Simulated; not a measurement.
# Al2Ag2Te4, a composed functional: a self-consistent calculation at fixed positions

Program: an electronic-structure code (development build), plane waves with its own PAW datasets. The cell is strained, with displaced atoms. It was generated, and needn't be a real material.

## Input

Lengths are in Å, energies in eV and positions fractional. Keys for the starting density, mixing and convergence are left out.

```yaml
crystal:
  lattice:
    - [0.017971, 6.32861, -0.023341]
    - [6.344192, 0.017971, 0.011947]
    - [3.169857, 3.195218, -5.988857]
  atoms:
    - { symbol: Al, position: [0.482203, 0.532373, 0.003914] }
    - { symbol: Al, position: [0.221051, 0.748212, 0.493447] }
    - { symbol: Ag, position: [0.027158, 0.009747, 0.981317] }
    - { symbol: Ag, position: [0.759069, 0.248085, 0.500035] }
    - { symbol: Te, position: [0.376532, 0.363847, 0.76993] }
    - { symbol: Te, position: [0.616593, 0.092607, 0.272548] }
    - { symbol: Te, position: [0.83261, 0.843187, 0.744413] }
    - { symbol: Te, position: [0.130679, 0.648255, 0.260339] }
kpoints:
  mp_grid: { grid: [3, 3, 3], shift: [0.0, 0.0, 0.0] }
magnetization:
  spin_polarized: false
scf:
  occupations: { method: gaussian, width: 0.0116 }
  lower_state_search: "off"
hamiltonian:
  pseudopotentials: { kind: paw }
  xc: { exchange: b88, correlation: lyp }
basis:
  ecutwfc: 420
```

## Result

- Free energy: -44283.4414 eV per cell, -5535.4302 eV per atom (its zero depends on the PAW datasets)
- Energy extrapolated to zero smearing: -44283.4414 eV per cell
- Valence electrons: 108
- k-points at the start of the run: 14
- Spin: not polarised

Electrons near each atom are the smooth valence density's integral over a sphere (radii in Å: Al 1.40, Ag 1.40, Te 1.40). The spheres may overlap, only waves up to 11 Å⁻¹ are summed, and the values aren't ionic charges.

| Atom | Electrons |
|---|---|
| Al 1 | 2.13 |
| Al 2 | 2.15 |
| Ag 3 | 18.15 |
| Ag 4 | 18.15 |
| Te 5 | 14.25 |
| Te 6 | 14.18 |
| Te 7 | 14.36 |
| Te 8 | 14.38 |

Long-wave Fourier components of the smooth valence density, as the integral over the cell of the density times exp(-iG·r), in electrons:

| h k l | d, Å | Re | Im |
|---|---|---|---|
| 0 0 1 | 5.983 | -1.71 | 1.93 |
| 0 1 0 | 5.614 | 17.0 | -11.2 |
| 1 0 1 | 5.611 | 9.75 | -20.3 |
| 0 1 1 | 5.596 | 14.7 | 10.4 |
| 1 0 0 | 5.577 | 12.1 | 13.3 |
| 1 1 1 | 4.493 | 1.03 | -8.24 |
| 1 -1 0 | 4.468 | 0.04 | -0.11 |
| 1 1 2 | 3.597 | 29.8 | -41.7 |
| 1 -1 1 | 3.593 | 33.7 | 42.2 |
| 1 1 0 | 3.588 | 23.2 | 37.8 |
| 1 -1 -1 | 3.566 | 32.1 | -46.8 |
| 1 0 2 | 3.386 | 17.8 | 9.32 |
| 0 1 -1 | 3.382 | 8.94 | 13.1 |
| 0 1 2 | 3.371 | 14.6 | -14.8 |

This state isn't known to be the ground state.
